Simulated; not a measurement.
# Cr2O2Si2, a composed functional: a self-consistent calculation at fixed positions

Program: an electronic-structure code (development build), plane waves with its own PAW datasets. The cell is a known structure type with other elements put in, at an estimated volume. It was generated, and needn't be a real material.

## Input

Lengths are in Å, energies in eV and positions fractional. Keys for the starting density, mixing and convergence are left out.

```yaml
crystal:
  lattice:
    - [3.42080603, 0.0, 0.0]
    - [0.0, 2.86203577, 0.0]
    - [0.0, 0.0, 7.40303837]
  atoms:
    - { symbol: Cr, position: [0.25, 0.25, 0.102], spin: 3.0 }
    - { symbol: Cr, position: [0.75, 0.75, 0.898], spin: 3.0 }
    - { symbol: O, position: [0.25, 0.75, 0.965] }
    - { symbol: O, position: [0.75, 0.25, 0.035] }
    - { symbol: Si, position: [0.25, 0.75, 0.32] }
    - { symbol: Si, position: [0.75, 0.25, 0.68] }
kpoints:
  mp_grid: { grid: [5, 6, 3], shift: [0, 0, 0] }
magnetization:
  spin_polarized: true
scf:
  occupations: { method: fermi_dirac }
hamiltonian:
  pseudopotentials: { kind: paw }
  xc:
    exchange: pbe
    correlation: pbe
    exx: { coeff: 0.141, omega: 0.288 }
basis:
  ecutwfc: 420
```

## Result

- Free energy: -9153.0441 eV per cell, -1525.5074 eV per atom (its zero depends on the PAW datasets)
- Energy extrapolated to zero smearing: -9153.0018 eV per cell
- Valence electrons: 48
- k-points at the start of the run: 24
- Spin: collinear
- Total spin moment of the cell: about 3.4 μB

Electrons near each atom are the smooth valence density's integral over a sphere (radii in Å: Cr 1.40, O 0.95, Si 1.40). The spheres may overlap, only waves up to 11 Å⁻¹ are summed, and the values aren't ionic charges. The spin moments are the program's own, from other spheres that don't overlap.

| Atom | Electrons | Spin moment, μB |
|---|---|---|
| Cr 1 | 16.28 | 1.39 |
| Cr 2 | 16.28 | 1.39 |
| O 3 | 6.16 | 0.05 |
| O 4 | 6.16 | 0.05 |
| Si 5 | 3.45 | -0.07 |
| Si 6 | 3.45 | -0.07 |

Long-wave Fourier components of the smooth valence density, as its integral over the cell times exp(-iG·r), in electrons:

| h k l | d, Å | Re | Im |
|---|---|---|---|
| 0 0 1 | 7.403 | 29.0 | 0.00 |
| 0 0 2 | 3.701 | 12.5 | 0.00 |
| 1 0 1 | 3.105 | -11.7 | 0.00 |
| 1 0 -1 | 3.105 | 11.7 | 0.00 |
| 0 1 1 | 2.670 | -11.1 | 0.00 |
| 0 1 -1 | 2.670 | 11.1 | 0.00 |
| 1 0 2 | 2.512 | -11.9 | 0.00 |
| 1 0 -2 | 2.512 | 11.9 | 0.00 |
| 0 0 3 | 2.468 | 1.13 | 0.00 |
| 0 1 2 | 2.264 | -17.6 | 0.00 |
| 0 1 -2 | 2.264 | 17.6 | 0.00 |
| 1 1 0 | 2.195 | -7.40 | 0.00 |
| 1 -1 0 | 2.195 | 7.40 | 0.00 |
| 1 1 1 | 2.104 | -4.90 | 0.00 |

This state isn't known to be the ground state.
